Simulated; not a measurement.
# NbN, a composed functional: a self-consistent calculation at fixed positions

Program: an electronic-structure code (development build), plane waves with its own PAW datasets. The cell matches entry 1538667 of the Crystallography Open Database, at 1.010 times its volume per atom.

## Input

Lengths are in Å, energies in eV and positions fractional. Keys for the starting density, mixing and convergence are left out.

```yaml
crystal:
  lattice:
    - [0.0, 2.20140166, 2.20140166]
    - [2.20140166, 0.0, 2.20140166]
    - [2.20140166, 2.20140166, 0.0]
  atoms:
    - { symbol: Nb, position: [0.5, 0.5, 0.5], spin: 1.0 }
    - { symbol: "N", position: [0.0, 0.0, 0.0] }
kpoints:
  mp_grid: { grid: [4, 4, 4], shift: [0, 0, 0] }
magnetization:
  spin_polarized: true
scf:
  occupations: { method: cold, width: 0.218 }
hamiltonian:
  pseudopotentials: { kind: paw }
  xc: { exchange: pbe, correlation: pbe, exx: { coeff: 0.243 } }
basis:
  ecutwfc: 420
```

## Result

The hybrid ran on the mesh above. Its free energy and density were then corrected to a 7×7×7 mesh, by adding the change that a PBE run showed between the two meshes.

- Free energy: -4939.7720 eV per cell, -2469.8860 eV per atom (its zero depends on the PAW datasets)
- Valence electrons: 18
- k-points at the start of the run: 8
- Spin: collinear
- Total spin moment of the cell: about 0.1 μB

Electrons near each atom are the smooth valence density's integral over a sphere (radii in Å: Nb 1.40, N 1.02). The spheres may overlap, only waves up to 11 Å⁻¹ are summed, and the values aren't ionic charges. The spin moments are the program's own, from other spheres that don't overlap.

| Atom | Electrons | Spin moment, μB |
|---|---|---|
| Nb 1 | 11.69 | 0.04 |
| N 2 | 5.11 | 0.04 |

Long-wave Fourier components of the smooth valence density, as its integral over the cell times exp(-iG·r), in electrons:

| h k l | d, Å | Re | Im |
|---|---|---|---|
| 0 0 1 | 2.542 | -2.55 | 0.00 |
| 0 1 0 | 2.542 | -2.55 | 0.00 |
| 1 0 0 | 2.542 | -2.55 | 0.00 |
| 1 1 1 | 2.542 | -2.55 | 0.00 |
| 0 1 1 | 2.201 | 6.80 | 0.00 |
| 1 0 1 | 2.201 | 6.80 | 0.00 |
| 1 1 0 | 2.201 | 6.80 | 0.00 |
| 0 1 -1 | 1.557 | 3.16 | 0.00 |
| 1 0 -1 | 1.557 | 3.16 | 0.00 |
| 1 1 2 | 1.557 | 3.16 | 0.00 |
| 1 2 1 | 1.557 | 3.16 | 0.00 |
| 1 -1 0 | 1.557 | 3.16 | 0.00 |
| 2 1 1 | 1.557 | 3.16 | 0.00 |
| 0 1 2 | 1.327 | -0.44 | 0.00 |

This state isn't known to be the ground state.
